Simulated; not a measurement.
# Cu4YbAs2, PBE +U: a self-consistent calculation at fixed positions

Program: an electronic-structure code (development build), plane waves with its own PAW datasets. The cell is a known structure type with other elements put in, at an estimated volume. It was generated, and needn't be a real material.

## Input

Lengths are in Å, energies in eV and positions fractional. Keys for the starting density, mixing and convergence are left out.

```yaml
crystal:
  lattice:
    - [4.09069056, 0.0, 0.0]
    - [-2.04534528, 3.54264754, 0.0]
    - [-2.04534528, 1.18088218, 7.54768153]
  atoms:
    - { symbol: Cu, position: [0.4378, 0.5622, 0.3134] }
    - { symbol: Cu, position: [0.5622, 0.4378, 0.6866] }
    - { symbol: Cu, position: [0.1435, 0.8565, 0.4305] }
    - { symbol: Cu, position: [0.8565, 0.1435, 0.5695] }
    - { symbol: Yb, position: [0.0, 0.0, 0.0] }
    - { symbol: As, position: [0.2493, 0.7507, 0.7479] }
    - { symbol: As, position: [0.7507, 0.2493, 0.2521] }
kpoints:
  mp_grid: { grid: [5, 5, 3], shift: [0.0, 0.0, 0.0] }
magnetization:
  spin_polarized: true
scf:
  occupations: { method: gaussian, width: 0.0317 }
hamiltonian:
  pseudopotentials: { kind: paw }
  xc: pbe
  hubbard:
    projectors: all-electron-ortho-atomic
    sites:
      - { species: Cu, l: d, u_eff: 2.74 }
      - { species: Yb, l: f, u_eff: 5.36 }
basis:
  ecutwfc: 420
```

## Result

- Free energy: -50008.7781 eV per cell, -7144.1112 eV per atom (its zero depends on the PAW datasets)
- Energy extrapolated to zero smearing: -50008.7776 eV per cell
- Valence electrons: 130
- k-points at the start of the run: 24
- Spin: collinear, with every site's spin moment under 0.01 μB

Electrons near each atom are the smooth valence density's integral over a sphere (radii in Å: Cu 1.40, Yb 1.40, As 1.40). The spheres may overlap, only waves up to 11 Å⁻¹ are summed, and the values aren't ionic charges.

| Atom | Electrons |
|---|---|
| Cu 1 | 18.85 |
| Cu 2 | 18.85 |
| Cu 3 | 18.82 |
| Cu 4 | 18.82 |
| Yb 5 | 22.16 |
| As 6 | 14.35 |
| As 7 | 14.35 |

Long-wave Fourier components of the smooth valence density, as its integral over the cell times exp(-iG·r), in electrons:

| h k l | d, Å | Re | Im |
|---|---|---|---|
| 0 0 1 | 7.548 | -25.0 | 0.00 |
| 0 0 2 | 3.774 | -6.20 | 0.00 |
| 1 0 0 | 3.500 | 8.55 | 0.00 |
| 0 1 0 | 3.500 | 8.55 | 0.00 |
| 1 -1 -1 | 3.500 | 8.55 | 0.00 |
| 1 0 -1 | 3.381 | 10.6 | 0.00 |
| 0 1 1 | 3.381 | 10.6 | 0.00 |
| 1 -1 0 | 3.381 | 10.6 | 0.00 |
| 0 1 -1 | 3.003 | 10.8 | 0.00 |
| 1 0 1 | 3.003 | 10.8 | 0.00 |
| 1 -1 -2 | 3.003 | 10.8 | 0.00 |
| 0 1 2 | 2.790 | 21.0 | 0.00 |
| 1 0 -2 | 2.790 | 21.0 | 0.00 |
| 1 -1 1 | 2.790 | 21.0 | 0.00 |

This state isn't known to be the ground state.
